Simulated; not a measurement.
# Eu4Mg8, PBE: a self-consistent calculation at fixed positions

Program: an electronic-structure code (development build), plane waves with its own PAW datasets. The cell is a known structure type with other elements put in, then strained and with its atoms displaced. It was generated, and needn't be a real material.

## Input

Lengths are in Å, energies in eV and positions fractional. Keys for the starting density, mixing and convergence are left out.

```yaml
crystal:
  lattice:
    - [3.189834, 5.523111, 0.001908]
    - [-3.18843, 5.5223, 0.00082]
    - [0.001765, 0.002555, 10.346977]
  atoms:
    - { symbol: Eu, position: [0.364873, 0.353477, 0.060309] }
    - { symbol: Eu, position: [0.629662, 0.664864, 0.548363] }
    - { symbol: Eu, position: [0.305189, 0.363977, 0.436108] }
    - { symbol: Eu, position: [0.653826, 0.651857, 0.936123] }
    - { symbol: Mg, position: [0.977507, 0.055791, 0.005362] }
    - { symbol: Mg, position: [0.988717, 0.964622, 0.495014] }
    - { symbol: Mg, position: [0.868861, 0.840449, 0.275398] }
    - { symbol: Mg, position: [0.132278, 0.613186, 0.757403] }
    - { symbol: Mg, position: [0.395703, 0.820367, 0.23295] }
    - { symbol: Mg, position: [0.18845, 0.127682, 0.747598] }
    - { symbol: Mg, position: [0.884336, 0.328442, 0.245666] }
    - { symbol: Mg, position: [0.636957, 0.181483, 0.735416] }
kpoints:
  mp_grid: { grid: [3, 3, 2], shift: [0.0, 0.0, 0.0] }
magnetization:
  spin_polarized: false
scf:
  occupations: { method: fermi_dirac }
  lower_state_search: "off"
hamiltonian:
  pseudopotentials: { kind: paw }
  xc: pbe
basis:
  ecutwfc: 420
```

## Result

- Free energy: -50429.8120 eV per cell, -4202.4843 eV per atom (its zero depends on the PAW datasets)
- Energy extrapolated to zero smearing: -50427.9444 eV per cell
- Valence electrons: 148
- k-points at the start of the run: 10
- Spin: not polarised

Electrons near each atom are the smooth valence density's integral over a sphere (radii in Å: Eu 1.40, Mg 1.40). The spheres may overlap, only waves up to 11 Å⁻¹ are summed, and the values aren't ionic charges.

| Atom | Electrons |
|---|---|
| Eu 1 | 14.68 |
| Eu 2 | 14.67 |
| Eu 3 | 14.68 |
| Eu 4 | 14.68 |
| Mg 5 | 8.84 |
| Mg 6 | 8.88 |
| Mg 7 | 8.89 |
| Mg 8 | 8.84 |
| Mg 9 | 8.85 |
| Mg 10 | 8.84 |
| Mg 11 | 8.87 |
| Mg 12 | 8.83 |

Long-wave Fourier components of the smooth valence density, as its integral over the cell times exp(-iG·r), in electrons:

| h k l | d, Å | Re | Im |
|---|---|---|---|
| 0 0 1 | 10.347 | -1.22 | -1.63 |
| 1 0 0 | 5.524 | -4.78 | -1.13 |
| 0 1 0 | 5.523 | -8.41 | -0.30 |
| 1 1 0 | 5.523 | 0.48 | 0.18 |
| 0 0 2 | 5.173 | 5.99 | 1.78 |
| 1 0 1 | 4.874 | -4.22 | -1.67 |
| 1 1 1 | 4.873 | 4.41 | -6.52 |
| 0 1 -1 | 4.872 | -1.67 | -5.54 |
| 0 1 1 | 4.872 | -1.42 | -6.12 |
| 1 0 -1 | 4.872 | -1.93 | 4.68 |
| 1 1 -1 | 4.871 | 2.24 | -3.09 |
| 1 0 2 | 3.777 | -12.9 | 8.73 |
| 1 1 2 | 3.777 | 0.61 | -5.61 |
| 0 1 -2 | 3.776 | -6.67 | 4.83 |

This state isn't known to be the ground state.
